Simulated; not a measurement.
# Au8Sn4Rb2, a composed functional: a self-consistent calculation at fixed positions

Program: an electronic-structure code (development build), plane waves with its own PAW datasets. The cell is disordered. It was generated, and needn't be a real material.

## Input

Lengths are in Å, energies in eV and positions fractional. Keys for the starting density, mixing and convergence are left out.

```yaml
crystal:
  lattice:
    - [7.105547, -0.180955, -0.283006]
    - [0.650967, 6.819191, 0.586292]
    - [-0.616431, -0.216494, 7.025]
  atoms:
    - { symbol: Au, position: [0.396328, 0.005748, 0.049149] }
    - { symbol: Au, position: [0.593004, 0.2602, 0.259704] }
    - { symbol: Au, position: [0.571786, 0.072783, 0.623079] }
    - { symbol: Au, position: [0.767825, 0.714877, 0.660045] }
    - { symbol: Au, position: [0.909927, 0.43991, 0.213143] }
    - { symbol: Au, position: [0.307594, 0.81937, 0.419726] }
    - { symbol: Au, position: [0.924921, 0.842474, 0.351968] }
    - { symbol: Au, position: [0.492506, 0.466091, 0.566318] }
    - { symbol: Sn, position: [0.909628, 0.191326, 0.518036] }
    - { symbol: Sn, position: [0.602486, 0.66725, 0.257682] }
    - { symbol: Sn, position: [0.249585, 0.214521, 0.375373] }
    - { symbol: Sn, position: [0.105124, 0.525412, 0.549463] }
    - { symbol: Rb, position: [0.936668, 0.0692, 0.956402] }
    - { symbol: Rb, position: [0.228505, 0.587383, 0.985944] }
kpoints:
  mp_grid: { grid: [3, 3, 3], shift: [0.5, 0.5, 0.0] }
magnetization:
  spin_polarized: false
scf:
  occupations: { method: fermi_dirac }
  lower_state_search: "off"
hamiltonian:
  pseudopotentials: { kind: paw }
  xc: { exchange: { rpw86: 0.16, rpbe: 0.84 }, correlation: lda }
basis:
  ecutwfc: 420
```

## Result

- Free energy: -137157.5246 eV per cell, -9796.9660 eV per atom (its zero depends on the PAW datasets)
- Energy extrapolated to zero smearing: -137157.4374 eV per cell
- Valence electrons: 226
- k-points at the start of the run: 14
- Spin: not polarised

Electrons near each atom are the smooth valence density's integral over a sphere (radii in Å: Au 1.40, Sn 1.40, Rb 1.40). The spheres may overlap, only waves up to 11 Å⁻¹ are summed, and the values aren't ionic charges.

| Atom | Electrons |
|---|---|
| Au 1 | 17.85 |
| Au 2 | 18.06 |
| Au 3 | 17.93 |
| Au 4 | 17.91 |
| Au 5 | 18.09 |
| Au 6 | 18.02 |
| Au 7 | 18.06 |
| Au 8 | 18.03 |
| Sn 9 | 12.51 |
| Sn 10 | 12.41 |
| Sn 11 | 12.52 |
| Sn 12 | 12.54 |
| Rb 13 | 7.55 |
| Rb 14 | 7.56 |

Long-wave Fourier components of the smooth valence density, as its integral over the cell times exp(-iG·r), in electrons:

| h k l | d, Å | Re | Im |
|---|---|---|---|
| 1 0 0 | 7.038 | -16.9 | 13.5 |
| 0 0 1 | 6.988 | -62.2 | -41.0 |
| 0 1 0 | 6.850 | 0.99 | 1.28 |
| 1 0 -1 | 5.315 | 6.48 | -2.51 |
| 1 1 0 | 5.097 | -11.9 | 3.59 |
| 0 1 1 | 5.032 | 3.94 | -1.93 |
| 0 1 -1 | 4.762 | 19.2 | -7.79 |
| 1 -1 0 | 4.740 | -13.3 | -15.4 |
| 1 0 1 | 4.666 | -3.88 | -12.4 |
| 1 1 -1 | 4.226 | 8.88 | -8.78 |
| 1 -1 -1 | 4.173 | 5.62 | -13.6 |
| 1 1 1 | 4.018 | -26.6 | -22.7 |
| 1 -1 1 | 3.713 | -34.4 | 6.17 |
| 2 0 0 | 3.519 | 18.9 | 18.8 |

This state isn't known to be the ground state.
